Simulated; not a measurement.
# Zr, B3LYP: a self-consistent calculation at fixed positions

Program: an electronic-structure code (development build), plane waves with its own PAW datasets. The system is an isolated atom, molecule or cluster in a periodic box.

## Input

Lengths are in Å, energies in eV and positions fractional. Keys for the starting density, mixing and convergence are left out.

```yaml
crystal:
  lattice:
    - [9.441426, 0.0, 0.0]
    - [0.0, 9.45345, 0.0]
    - [0.0, 0.0, 10.004643]
  atoms:
    - { symbol: Zr, position: [0.5, 0.5, 0.5], spin: 2.0 }
kpoints:
  mp_grid: { grid: [1, 1, 1], shift: [0, 0, 0] }
magnetization:
  spin_polarized: true
scf:
  occupations: { method: gaussian, width: 0.0181 }
hamiltonian:
  pseudopotentials: { kind: paw }
  xc: b3lyp
basis:
  ecutwfc: 420
```

## Result

- Free energy: -4190.2804 eV per cell, -4190.2804 eV per atom (its zero depends on the PAW datasets)
- Valence electrons: 12
- k-points at the start of the run: 1
- Spin: collinear
- Total spin moment of the cell: about 2.0 μB

Electrons near each atom are the smooth valence density's integral over a sphere (radii in Å: Zr 1.40). The spheres may overlap, only waves up to 11 Å⁻¹ are summed, and the values aren't ionic charges. The spin moments are the program's own, from other spheres that don't overlap.

| Atom | Electrons | Spin moment, μB |
|---|---|---|
| Zr 1 | 9.70 | 2.00 |

Long-wave Fourier components of the smooth valence density, as its integral over the cell times exp(-iG·r), in electrons:

| h k l | d, Å | Re | Im |
|---|---|---|---|
| 0 0 1 | 10.005 | -11.0 | 0.00 |
| 0 1 0 | 9.453 | -10.9 | 0.00 |
| 1 0 0 | 9.441 | -10.9 | 0.00 |
| 0 1 1 | 6.871 | 10.0 | 0.00 |
| 0 1 -1 | 6.871 | 10.0 | 0.00 |
| 1 0 1 | 6.867 | 10.0 | 0.00 |
| 1 0 -1 | 6.867 | 10.0 | 0.00 |
| 1 1 0 | 6.680 | 9.92 | 0.00 |
| 1 -1 0 | 6.680 | 9.92 | 0.00 |
| 1 1 1 | 5.556 | -9.21 | 0.00 |
| 1 1 -1 | 5.556 | -9.21 | 0.00 |
| 1 -1 1 | 5.556 | -9.21 | 0.00 |
| 1 -1 -1 | 5.556 | -9.21 | 0.00 |
| 0 0 2 | 5.002 | 8.80 | 0.00 |

This state isn't known to be the ground state.
